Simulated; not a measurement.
# Pd2Li2F6, r2SCAN: a self-consistent calculation at fixed positions

Program: an electronic-structure code (development build), plane waves with its own PAW datasets. The cell is a known structure type with other elements put in, at an estimated volume. It was generated, and needn't be a real material.

## Input

Lengths are in Å, energies in eV and positions fractional. Keys for the starting density, mixing and convergence are left out.

```yaml
crystal:
  lattice:
    - [2.68281429, 4.64676696, 0.0]
    - [-2.68281429, 4.64676696, 0.0]
    - [0.0, 0.0, 4.49573618]
  atoms:
    - { symbol: Pd, position: [0.0, 0.0, 0.0] }
    - { symbol: Pd, position: [0.0, 0.0, 0.5] }
    - { symbol: Li, position: [0.3333, 0.3334, 0.75] }
    - { symbol: Li, position: [0.6666, 0.6667, 0.25] }
    - { symbol: F, position: [0.8569, 0.8569, 0.25] }
    - { symbol: F, position: [0.1431, 0.7138, 0.75] }
    - { symbol: F, position: [0.2862, 0.8569, 0.25] }
    - { symbol: F, position: [0.1431, 0.1431, 0.75] }
    - { symbol: F, position: [0.8569, 0.2862, 0.25] }
    - { symbol: F, position: [0.7138, 0.1431, 0.75] }
kpoints:
  mp_grid: { grid: [4, 4, 4], shift: [0.0, 0.0, 0.0] }
magnetization:
  spin_polarized: false
scf:
  occupations: { method: fermi_dirac }
  lower_state_search: "off"
hamiltonian:
  pseudopotentials: { kind: paw }
  xc: r2scan
basis:
  ecutwfc: 500
```

## Result

- Free energy: -19215.7959 eV per cell, -1921.5796 eV per atom (its zero depends on the PAW datasets)
- Energy extrapolated to zero smearing: -19215.6458 eV per cell
- Valence electrons: 84
- k-points at the start of the run: 21
- Spin: not polarised

Electrons near each atom are the smooth valence density's integral over a sphere (radii in Å: Pd 1.40, Li 1.40, F 0.96). The spheres may overlap, only waves up to 11 Å⁻¹ are summed, and the values aren't ionic charges.

| Atom | Electrons |
|---|---|
| Pd 1 | 21.49 |
| Pd 2 | 21.49 |
| Li 3 | 4.36 |
| Li 4 | 4.36 |
| F 5 | 7.13 |
| F 6 | 7.13 |
| F 7 | 7.13 |
| F 8 | 7.13 |
| F 9 | 7.13 |
| F 10 | 7.13 |

Long-wave Fourier components of the smooth valence density, as its integral over the cell times exp(-iG·r), in electrons:

| h k l | d, Å | Re | Im |
|---|---|---|---|
| 0 1 0 | 4.647 | 39.9 | 0.00 |
| 1 0 0 | 4.647 | 39.9 | 0.00 |
| 1 1 0 | 4.647 | 39.9 | 0.00 |
| 0 1 1 | 3.231 | 10.1 | 0.00 |
| 0 1 -1 | 3.231 | -10.1 | 0.00 |
| 1 0 1 | 3.231 | 10.1 | 0.00 |
| 1 0 -1 | 3.231 | -10.1 | 0.00 |
| 1 1 1 | 3.231 | -10.1 | 0.00 |
| 1 1 -1 | 3.231 | 10.1 | 0.00 |
| 1 -1 0 | 2.683 | 16.3 | 0.00 |
| 1 2 0 | 2.683 | 16.3 | 0.00 |
| 2 1 0 | 2.683 | 16.3 | 0.00 |
| 0 2 0 | 2.323 | 4.18 | 0.00 |
| 2 0 0 | 2.323 | 4.18 | 0.00 |

This state isn't known to be the ground state.
